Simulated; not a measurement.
# LuSi2Ru2, RPBE: a self-consistent calculation at fixed positions

Program: an electronic-structure code (development build), plane waves with its own PAW datasets. The cell is strained, with displaced atoms. It was generated, and needn't be a real material.

## Input

Lengths are in Å, energies in eV and positions fractional. Keys for the starting density, mixing and convergence are left out.

```yaml
crystal:
  lattice:
    - [0.001987, 4.041858, 0.01915]
    - [4.024574, 0.001987, -0.036045]
    - [2.054317, 2.000121, -4.672826]
  atoms:
    - { symbol: Lu, position: [0.991448, 0.021478, 0.006589] }
    - { symbol: Si, position: [0.368754, 0.386119, 0.240792] }
    - { symbol: Si, position: [0.616665, 0.614376, 0.761986] }
    - { symbol: Ru, position: [0.734347, 0.269529, 0.4956] }
    - { symbol: Ru, position: [0.269933, 0.725559, 0.517478] }
kpoints:
  mp_grid: { grid: [5, 5, 4], shift: [0.0, 0.5, 0.5] }
magnetization:
  spin_polarized: false
scf:
  occupations: { method: fermi_dirac, width: 0.0421 }
  lower_state_search: "off"
hamiltonian:
  pseudopotentials: { kind: paw }
  xc: rpbe
basis:
  ecutwfc: 420
```

## Result

- Free energy: -27797.7734 eV per cell, -5559.5547 eV per atom (its zero depends on the PAW datasets)
- Energy extrapolated to zero smearing: -27797.7634 eV per cell
- Valence electrons: 65
- k-points at the start of the run: 50
- Spin: not polarised

Electrons near each atom are the smooth valence density's integral over a sphere (radii in Å: Lu 1.40, Si 1.40, Ru 1.40). The spheres may overlap, only waves up to 11 Å⁻¹ are summed, and the values aren't ionic charges.

| Atom | Electrons |
|---|---|
| Lu 1 | 22.92 |
| Si 2 | 4.23 |
| Si 3 | 4.37 |
| Ru 4 | 15.65 |
| Ru 5 | 15.67 |

Long-wave Fourier components of the smooth valence density, as its integral over the cell times exp(-iG·r), in electrons:

| h k l | d, Å | Re | Im |
|---|---|---|---|
| 0 0 1 | 4.664 | -4.52 | 0.20 |
| 1 0 0 | 3.721 | 14.1 | 0.95 |
| 0 1 1 | 3.719 | 17.9 | -3.40 |
| 1 0 1 | 3.696 | 20.6 | -0.09 |
| 0 1 0 | 3.671 | 13.1 | -2.62 |
| 1 1 1 | 2.853 | -0.01 | -1.23 |
| 1 -1 0 | 2.850 | 0.38 | 3.76 |
| 0 1 2 | 2.482 | 15.5 | -3.28 |
| 1 0 -1 | 2.476 | 16.4 | 1.50 |
| 1 0 2 | 2.453 | 11.8 | -0.04 |
| 1 -1 -1 | 2.453 | 29.9 | 3.59 |
| 1 1 2 | 2.440 | 30.0 | -3.67 |
| 0 1 -1 | 2.439 | 18.6 | -1.21 |
| 1 1 0 | 2.428 | 30.3 | -1.18 |

This state isn't known to be the ground state.
